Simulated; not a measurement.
# Ni2F4, r2SCANh: a self-consistent calculation at fixed positions

Program: an electronic-structure code (development build), plane waves with its own PAW datasets. The cell is a known structure type with other elements put in, then strained and with its atoms displaced. It was generated, and needn't be a real material.

## Input

Lengths are in Å, energies in eV and positions fractional. Keys for the starting density, mixing and convergence are left out.

```yaml
crystal:
  lattice:
    - [4.456011, -0.045076, -0.118451]
    - [-0.045076, 4.773409, -0.014684]
    - [-0.081658, -0.010123, 3.153227]
  atoms:
    - { symbol: Ni, position: [0.988451, 0.039331, 0.987713], spin: 2.0 }
    - { symbol: Ni, position: [0.49757, 0.516322, 0.489537], spin: -2.0 }
    - { symbol: F, position: [0.311198, 0.317159, 0.025719] }
    - { symbol: F, position: [0.207653, 0.778239, 0.462304] }
    - { symbol: F, position: [0.68313, 0.666612, 0.977447] }
    - { symbol: F, position: [0.810386, 0.177059, 0.521852] }
kpoints:
  mp_grid: { grid: [2, 2, 3], shift: [0, 0, 0] }
magnetization:
  spin_polarized: true
scf:
  occupations: { method: fermi_dirac }
hamiltonian:
  pseudopotentials: { kind: paw }
  xc: r2scanh
basis:
  ecutwfc: 500
```

## Result

The hybrid ran on the mesh above. Its free energy and density were then corrected to a 4×4×6 mesh, by adding the change that an r2SCAN run showed between the two meshes.

- Free energy: -14928.6544 eV per cell, -2488.1091 eV per atom (its zero depends on the PAW datasets)
- Valence electrons: 64
- k-points at the start of the run: 8
- Spin: collinear
- Total spin moment of the cell: about 0.0 μB

Electrons near each atom are the smooth valence density's integral over a sphere (radii in Å: Ni 1.38, F 0.96). The spheres may overlap, only waves up to 11 Å⁻¹ are summed, and the values aren't ionic charges. The spin moments are the program's own, from other spheres that don't overlap.

| Atom | Electrons | Spin moment, μB |
|---|---|---|
| Ni 1 | 17.66 | 1.67 |
| Ni 2 | 18.12 | -1.68 |
| F 3 | 6.81 | -0.02 |
| F 4 | 6.79 | 0.00 |
| F 5 | 6.81 | -0.04 |
| F 6 | 6.83 | 0.05 |

Long-wave Fourier components of the smooth valence density, as its integral over the cell times exp(-iG·r), in electrons:

| h k l | d, Å | Re | Im |
|---|---|---|---|
| 0 1 0 | 4.773 | -2.31 | -1.89 |
| 1 0 0 | 4.451 | -1.02 | 0.52 |
| 1 -1 0 | 3.288 | 29.4 | 7.43 |
| 1 1 0 | 3.223 | 31.3 | -3.16 |
| 0 0 1 | 3.150 | 0.05 | -0.51 |
| 0 1 -1 | 2.638 | 16.2 | -6.79 |
| 1 0 -1 | 2.637 | 21.3 | -0.62 |
| 0 1 1 | 2.620 | 17.7 | -3.10 |
| 1 0 1 | 2.510 | 14.3 | 2.82 |
| 0 2 0 | 2.386 | 9.29 | -10.8 |
| 1 -1 -1 | 2.314 | 16.7 | -0.04 |
| 1 1 -1 | 2.303 | -16.2 | -2.00 |
| 1 -1 1 | 2.237 | 14.2 | 1.03 |
| 2 0 0 | 2.225 | 9.44 | 2.60 |

This state isn't known to be the ground state.
